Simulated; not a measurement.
# Se2Na2Cu2, r2SCAN with spin-orbit coupling: a self-consistent calculation at fixed positions

Program: an electronic-structure code (development build), plane waves with its own PAW datasets. The cell is strained, with displaced atoms. It was generated, and needn't be a real material.

## Input

Lengths are in Å, energies in eV and positions fractional. Keys for the starting density, mixing and convergence are left out.

```yaml
crystal:
  lattice:
    - [3.988308, 0.081214, 0.009355]
    - [0.081214, 4.079781, 0.007639]
    - [0.015562, 0.012708, 6.458833]
  atoms:
    - { symbol: Se, position: [0.251813, 0.192592, 0.703224] }
    - { symbol: Se, position: [0.70493, 0.788778, 0.284024] }
    - { symbol: Na, position: [0.167644, 0.299031, 0.086915] }
    - { symbol: Na, position: [0.795927, 0.818473, 0.853297] }
    - { symbol: Cu, position: [0.711177, 0.237384, 0.497255] }
    - { symbol: Cu, position: [0.212528, 0.662168, 0.509915] }
kpoints:
  mp_grid: { grid: [5, 5, 3], shift: [0.5, 0.0, 0.5] }
magnetization:
  noncollinear: true
  spin_orbit: true
scf:
  occupations: { method: fermi_dirac }
hamiltonian:
  pseudopotentials: { kind: paw_fr }
  xc: r2scan
basis:
  ecutwfc: 500
```

## Result

- Free energy: -27189.0670 eV per cell, -4531.5112 eV per atom (its zero depends on the PAW datasets)
- Energy extrapolated to zero smearing: -27189.0669 eV per cell
- Valence electrons: 88
- k-points at the start of the run: 38
- Spin: spinor wavefunctions, with every site's spin moment under 0.01 μB

Electrons near each atom are the smooth valence density's integral over a sphere (radii in Å: Se 1.40, Na 1.40, Cu 1.40). The spheres may overlap, only waves up to 11 Å⁻¹ are summed, and the values aren't ionic charges.

| Atom | Electrons |
|---|---|
| Se 1 | 15.42 |
| Se 2 | 15.29 |
| Na 3 | 8.41 |
| Na 4 | 8.42 |
| Cu 5 | 18.87 |
| Cu 6 | 18.76 |

Long-wave Fourier components of the smooth valence density, as the integral over the cell of the density times exp(-iG·r), in electrons:

| h k l | d, Å | Re | Im |
|---|---|---|---|
| 0 0 1 | 6.459 | -31.0 | 2.76 |
| 0 1 0 | 4.077 | 1.25 | -2.25 |
| 1 0 0 | 3.986 | 1.89 | 0.12 |
| 0 1 1 | 3.454 | 17.4 | 5.34 |
| 0 1 -1 | 3.442 | -7.30 | -2.95 |
| 1 0 1 | 3.399 | 20.1 | 3.03 |
| 1 0 -1 | 3.385 | -10.1 | -3.31 |
| 0 0 2 | 3.229 | 11.2 | -2.48 |
| 1 1 0 | 2.909 | -8.36 | 13.7 |
| 1 -1 0 | 2.795 | 2.11 | 9.20 |
| 1 1 1 | 2.659 | -27.7 | -11.1 |
| 1 1 -1 | 2.647 | -24.5 | -12.2 |
| 1 -1 1 | 2.565 | 38.6 | 5.04 |
| 1 -1 -1 | 2.564 | 19.5 | -0.19 |

This state isn't known to be the ground state.
